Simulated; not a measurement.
# HAg, a composed functional: a self-consistent calculation at fixed positions

Program: an electronic-structure code (development build), plane waves with its own PAW datasets. The system is an isolated atom, molecule or cluster in a periodic box.

## Input

Lengths are in Å, energies in eV and positions fractional. Keys for the starting density, mixing and convergence are left out.

```yaml
crystal:
  lattice:
    - [10.982442, 0.0, 0.0]
    - [0.0, 12.244534, 0.0]
    - [0.0, 0.0, 13.257799]
  atoms:
    - { symbol: H, position: [0.98761, 0.023588, 0.876986] }
    - { symbol: Ag, position: [0.016428, 0.999853, 0.051546] }
kpoints:
  mp_grid: { grid: [1, 1, 1], shift: [0.0, 0.0, 0.0] }
magnetization:
  spin_polarized: false
scf:
  occupations: { method: fermi_dirac }
  lower_state_search: "off"
hamiltonian:
  pseudopotentials: { kind: paw }
  xc:
    exchange: { pbe: { weight: 1.0, kappa: 1.083, mu: 0.1653 } }
    correlation: lda
basis:
  ecutwfc: 420
```

## Result

- Free energy: -7616.9943 eV per cell, -3808.4972 eV per atom (its zero depends on the PAW datasets)
- Energy extrapolated to zero smearing: -7616.9943 eV per cell
- Valence electrons: 20
- k-points at the start of the run: 1
- Spin: not polarised

Electrons near each atom are the smooth valence density's integral over a sphere (radii in Å: H 0.66, Ag 1.40). The spheres may overlap, only waves up to 11 Å⁻¹ are summed, and the values aren't ionic charges.

| Atom | Electrons |
|---|---|
| H 1 | 0.49 |
| Ag 2 | 17.75 |

Long-wave Fourier components of the smooth valence density, as its integral over the cell times exp(-iG·r), in electrons:

| h k l | d, Å | Re | Im |
|---|---|---|---|
| 0 0 1 | 13.258 | 18.3 | -4.96 |
| 0 1 0 | 12.245 | 19.4 | -0.16 |
| 1 0 0 | 10.982 | 19.2 | -1.77 |
| 0 1 1 | 8.995 | 17.9 | -4.98 |
| 0 1 -1 | 8.995 | 17.7 | 4.75 |
| 1 0 1 | 8.457 | 16.9 | -6.46 |
| 1 0 -1 | 8.457 | 18.2 | 3.13 |
| 1 1 0 | 8.176 | 18.7 | -1.88 |
| 1 -1 0 | 8.176 | 18.7 | -1.58 |
| 1 1 1 | 6.959 | 16.6 | -6.43 |
| 1 1 -1 | 6.959 | 17.6 | 2.97 |
| 1 -1 1 | 6.959 | 16.4 | -6.23 |
| 1 -1 -1 | 6.959 | 17.8 | 3.19 |
| 0 0 2 | 6.629 | 13.8 | -9.21 |

This state isn't known to be the ground state.
